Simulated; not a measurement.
# Mg11F24, r2SCAN: a self-consistent calculation at fixed positions

Program: an electronic-structure code (development build), plane waves with its own PAW datasets. The cell is a crystal's, with a point defect. It was generated, and needn't be a real material.

## Input

Lengths are in Å, energies in eV and positions fractional. Keys for the starting density, mixing and convergence are left out.

```yaml
crystal:
  lattice:
    - [4.64262485, 4.64262485, 0.0]
    - [-4.64262485, 4.64262485, 0.0]
    - [0.0, 0.0, 9.1923972]
  atoms:
    - { symbol: Mg, position: [0.0, 0.0, 0.333333333] }
    - { symbol: Mg, position: [0.0, 0.0, 0.666666667] }
    - { symbol: Mg, position: [0.5, 0.5, 0.0] }
    - { symbol: Mg, position: [0.5, 0.5, 0.333333333] }
    - { symbol: Mg, position: [0.5, 0.5, 0.666666667] }
    - { symbol: Mg, position: [0.5, 0.0, 0.166666667] }
    - { symbol: Mg, position: [0.5, 0.0, 0.5] }
    - { symbol: Mg, position: [0.5, 0.0, 0.833333333] }
    - { symbol: Mg, position: [0.0, 0.5, 0.166666667] }
    - { symbol: Mg, position: [0.0, 0.5, 0.5] }
    - { symbol: Mg, position: [0.0, 0.5, 0.833333333] }
    - { symbol: F, position: [0.322997676, 0.0, 0.0], spin: 0.3333 }
    - { symbol: F, position: [0.304, 0.0, 0.333333333] }
    - { symbol: F, position: [0.304, 0.0, 0.666666667] }
    - { symbol: F, position: [0.804, 0.5, 0.0] }
    - { symbol: F, position: [0.804, 0.5, 0.333333333] }
    - { symbol: F, position: [0.804, 0.5, 0.666666667] }
    - { symbol: F, position: [0.677002324, 0.0, 0.0], spin: 0.3333 }
    - { symbol: F, position: [0.696, 0.0, 0.333333333] }
    - { symbol: F, position: [0.696, 0.0, 0.666666667] }
    - { symbol: F, position: [0.196, 0.5, 0.0] }
    - { symbol: F, position: [0.196, 0.5, 0.333333333] }
    - { symbol: F, position: [0.196, 0.5, 0.666666667] }
    - { symbol: F, position: [0.5, 0.696, 0.166666667] }
    - { symbol: F, position: [0.5, 0.696, 0.5] }
    - { symbol: F, position: [0.5, 0.696, 0.833333333] }
    - { symbol: F, position: [0.0, 0.208218789, 0.177056794], spin: 0.3333 }
    - { symbol: F, position: [0.0, 0.196, 0.5] }
    - { symbol: F, position: [0.0, 0.208218789, 0.822943206], spin: 0.3333 }
    - { symbol: F, position: [0.5, 0.304, 0.166666667] }
    - { symbol: F, position: [0.5, 0.304, 0.5] }
    - { symbol: F, position: [0.5, 0.304, 0.833333333] }
    - { symbol: F, position: [0.0, 0.791781211, 0.177056794], spin: 0.3333 }
    - { symbol: F, position: [0.0, 0.804, 0.5] }
    - { symbol: F, position: [0.0, 0.791781211, 0.822943206], spin: 0.3333 }
kpoints:
  mp_grid: { grid: [3, 3, 2], shift: [0.5, 0.5, 0.5] }
magnetization:
  spin_polarized: true
scf:
  occupations: { method: fermi_dirac, width: 0.0454 }
hamiltonian:
  pseudopotentials: { kind: paw }
  xc: r2scan
basis:
  ecutwfc: 500
```

## Result

- Free energy: -40678.8376 eV per cell, -1162.2525 eV per atom (its zero depends on the PAW datasets)
- Energy extrapolated to zero smearing: -40678.8000 eV per cell
- Valence electrons: 278
- k-points at the start of the run: 4
- Spin: collinear

Electrons near each atom are the smooth valence density's integral over a sphere (radii in Å: Mg 1.40, F 0.96). The spheres may overlap, only waves up to 11 Å⁻¹ are summed, and the values aren't ionic charges. The spin moments are the program's own, from other spheres that don't overlap.

| Atom | Electrons | Spin moment, μB |
|---|---|---|
| Mg 1 | 9.82 | 0.00 |
| Mg 2 | 9.82 | 0.00 |
| Mg 3 | 9.80 | 0.00 |
| Mg 4 | 9.80 | 0.00 |
| Mg 5 | 9.80 | 0.00 |
| Mg 6 | 10.00 | 0.00 |
| Mg 7 | 9.80 | 0.00 |
| Mg 8 | 10.00 | 0.00 |
| Mg 9 | 10.02 | 0.00 |
| Mg 10 | 9.79 | 0.00 |
| Mg 11 | 10.02 | 0.00 |
| F 12 | 6.64 | 0.34 |
| F 13 | 6.80 | 0.02 |
| F 14 | 6.80 | 0.02 |
| F 15 | 6.78 | 0.05 |
| F 16 | 6.79 | 0.03 |
| F 17 | 6.79 | 0.03 |
| F 18 | 6.64 | 0.34 |
| F 19 | 6.80 | 0.02 |
| F 20 | 6.80 | 0.02 |
| F 21 | 6.78 | 0.05 |
| F 22 | 6.79 | 0.03 |
| F 23 | 6.79 | 0.03 |
| F 24 | 6.80 | 0.00 |
| F 25 | 6.80 | 0.01 |
| F 26 | 6.80 | 0.00 |
| F 27 | 6.68 | 0.23 |
| F 28 | 6.80 | 0.01 |
| F 29 | 6.68 | 0.23 |
| F 30 | 6.80 | 0.00 |
| F 31 | 6.80 | 0.01 |
| F 32 | 6.80 | 0.00 |
| F 33 | 6.68 | 0.23 |
| F 34 | 6.80 | 0.01 |
| F 35 | 6.68 | 0.23 |

Long-wave Fourier components of the smooth valence density, as its integral over the cell times exp(-iG·r), in electrons:

| h k l | d, Å | Re | Im |
|---|---|---|---|
| 0 0 1 | 9.192 | -11.0 | 0.00 |
| 0 1 0 | 6.566 | -10.9 | 0.00 |
| 1 0 0 | 6.566 | -10.3 | 0.00 |
| 0 1 1 | 5.343 | -9.96 | 0.00 |
| 0 1 -1 | 5.343 | -9.96 | 0.00 |
| 1 0 1 | 5.343 | -11.4 | 0.00 |
| 1 0 -1 | 5.343 | -11.4 | 0.00 |
| 1 1 0 | 4.643 | -11.4 | 0.00 |
| 1 -1 0 | 4.643 | -11.4 | 0.00 |
| 0 0 2 | 4.596 | -11.0 | 0.00 |
| 1 1 1 | 4.144 | -10.5 | 0.00 |
| 1 1 -1 | 4.144 | -10.5 | 0.00 |
| 1 -1 1 | 4.144 | -10.5 | 0.00 |
| 1 -1 -1 | 4.144 | -10.5 | 0.00 |

This state isn't known to be the ground state.
